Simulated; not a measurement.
# PdI2Rb2Sb4, PBE: a self-consistent calculation at fixed positions

Program: an electronic-structure code (development build), plane waves with its own PAW datasets. The cell is a known structure type with other elements put in, then strained and with its atoms displaced. It was generated, and needn't be a real material.

## Input

Lengths are in Å, energies in eV and positions fractional. Keys for the starting density, mixing and convergence are left out.

```yaml
crystal:
  lattice:
    - [-4.272857, 4.298178, 4.579381]
    - [4.308701, -4.242638, 4.560977]
    - [4.214146, 4.183927, -4.527483]
  atoms:
    - { symbol: Pd, position: [0.001399, 0.994433, 0.98908] }
    - { symbol: I, position: [0.347329, 0.335681, 0.995187] }
    - { symbol: I, position: [0.645417, 0.656785, 0.002712] }
    - { symbol: Rb, position: [0.75999, 0.247511, 0.513097] }
    - { symbol: Rb, position: [0.261962, 0.759354, 0.512117] }
    - { symbol: Sb, position: [0.197017, 0.196694, 0.425431] }
    - { symbol: Sb, position: [0.240519, 0.820869, 0.034521] }
    - { symbol: Sb, position: [0.807139, 0.796036, 0.588508] }
    - { symbol: Sb, position: [0.800568, 0.183469, 0.010568] }
kpoints:
  mp_grid: { grid: [3, 3, 3], shift: [0.0, 0.0, 0.5] }
magnetization:
  spin_polarized: false
scf:
  occupations: { method: fermi_dirac }
  lower_state_search: "off"
hamiltonian:
  pseudopotentials: { kind: paw }
  xc: pbe
basis:
  ecutwfc: 420
```

## Result

- Free energy: -54470.0497 eV per cell, -6052.2277 eV per atom (its zero depends on the PAW datasets)
- Energy extrapolated to zero smearing: -54469.9072 eV per cell
- Valence electrons: 130
- k-points at the start of the run: 14
- Spin: not polarised

Electrons near each atom are the smooth valence density's integral over a sphere (radii in Å: Pd 1.40, I 1.40, Rb 1.40, Sb 1.40). The spheres may overlap, only waves up to 11 Å⁻¹ are summed, and the values aren't ionic charges.

| Atom | Electrons |
|---|---|
| Pd 1 | 17.73 |
| I 2 | 15.02 |
| I 3 | 15.02 |
| Rb 4 | 7.46 |
| Rb 5 | 7.46 |
| Sb 6 | 12.96 |
| Sb 7 | 13.00 |
| Sb 8 | 13.06 |
| Sb 9 | 13.09 |

Long-wave Fourier components of the smooth valence density, as its integral over the cell times exp(-iG·r), in electrons:

| h k l | d, Å | Re | Im |
|---|---|---|---|
| 0 1 0 | 6.258 | 19.7 | 0.22 |
| 1 0 0 | 6.255 | 12.1 | -1.28 |
| 1 0 -1 | 6.208 | 9.16 | -1.34 |
| 0 1 -1 | 6.179 | 13.3 | 0.65 |
| 1 -1 0 | 6.054 | 36.1 | 1.43 |
| 0 0 1 | 5.970 | 34.1 | -0.27 |
| 1 1 -1 | 4.570 | 39.0 | 0.36 |
| 1 -1 -1 | 4.261 | 14.2 | -2.10 |
| 1 -1 1 | 4.240 | 13.8 | 5.43 |
| 1 1 0 | 3.654 | 18.4 | -3.97 |
| 2 0 -1 | 3.653 | 18.8 | 0.49 |
| 0 2 -1 | 3.642 | 19.7 | 0.13 |
| 1 1 -2 | 3.604 | 16.8 | -0.01 |
| 1 -2 0 | 3.534 | -10.3 | 0.69 |

This state isn't known to be the ground state.
